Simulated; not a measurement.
# In4Lu4Ge4, r2SCAN: a self-consistent calculation at fixed positions

Program: an electronic-structure code (development build), plane waves with its own PAW datasets. The cell is a known structure type with other elements put in, at an estimated volume. It was generated, and needn't be a real material.

## Input

Lengths are in Å, energies in eV and positions fractional. Keys for the starting density, mixing and convergence are left out.

```yaml
crystal:
  lattice:
    - [7.063969, 0.0, 0.0]
    - [0.0, 4.39264, 0.0]
    - [0.0, 0.0, 7.900156]
  atoms:
    - { symbol: In, position: [0.34135, 0.25, 0.43765] }
    - { symbol: In, position: [0.15865, 0.75, 0.93765] }
    - { symbol: In, position: [0.84135, 0.25, 0.06235] }
    - { symbol: In, position: [0.65865, 0.75, 0.56235] }
    - { symbol: Lu, position: [0.99114, 0.25, 0.6864] }
    - { symbol: Lu, position: [0.50886, 0.75, 0.1864] }
    - { symbol: Lu, position: [0.49114, 0.25, 0.8136] }
    - { symbol: Lu, position: [0.00886, 0.75, 0.3136] }
    - { symbol: Ge, position: [0.206, 0.25, 0.1151] }
    - { symbol: Ge, position: [0.294, 0.75, 0.6151] }
    - { symbol: Ge, position: [0.706, 0.25, 0.3849] }
    - { symbol: Ge, position: [0.794, 0.75, 0.8849] }
kpoints:
  mp_grid: { grid: [3, 4, 3], shift: [0.0, 0.0, 0.0] }
magnetization:
  spin_polarized: false
scf:
  occupations: { method: gaussian, width: 0.0478 }
  lower_state_search: "off"
hamiltonian:
  pseudopotentials: { kind: paw }
  xc: r2scan
basis:
  ecutwfc: 500
```

## Result

- Free energy: -98636.5553 eV per cell, -8219.7129 eV per atom (its zero depends on the PAW datasets)
- Energy extrapolated to zero smearing: -98636.5522 eV per cell
- Valence electrons: 208
- k-points at the start of the run: 12
- Spin: not polarised

Electrons near each atom are the smooth valence density's integral over a sphere (radii in Å: In 1.40, Lu 1.40, Ge 1.40). The spheres may overlap, only waves up to 11 Å⁻¹ are summed, and the values aren't ionic charges.

| Atom | Electrons |
|---|---|
| In 1 | 11.78 |
| In 2 | 11.78 |
| In 3 | 11.78 |
| In 4 | 11.78 |
| Lu 5 | 22.90 |
| Lu 6 | 22.90 |
| Lu 7 | 22.90 |
| Lu 8 | 22.90 |
| Ge 9 | 13.18 |
| Ge 10 | 13.18 |
| Ge 11 | 13.18 |
| Ge 12 | 13.18 |

Long-wave Fourier components of the smooth valence density, as its integral over the cell times exp(-iG·r), in electrons:

| h k l | d, Å | Re | Im |
|---|---|---|---|
| 1 0 1 | 5.266 | -2.39 | 0.00 |
| 1 0 -1 | 5.266 | -2.39 | 0.00 |
| 0 0 2 | 3.950 | -23.0 | 0.00 |
| 0 1 1 | 3.839 | 28.7 | 0.00 |
| 0 1 -1 | 3.839 | -28.7 | 0.00 |
| 2 0 0 | 3.532 | 24.1 | 0.00 |
| 1 0 2 | 3.448 | -16.9 | 0.00 |
| 1 0 -2 | 3.448 | 16.9 | 0.00 |
| 1 1 1 | 3.373 | -5.55 | 0.00 |
| 1 1 -1 | 3.373 | -5.55 | 0.00 |
| 1 -1 1 | 3.373 | 5.55 | 0.00 |
| 1 -1 -1 | 3.373 | 5.55 | 0.00 |
| 2 0 1 | 3.224 | -10.2 | 0.00 |
| 2 0 -1 | 3.224 | 10.2 | 0.00 |

This state isn't known to be the ground state.
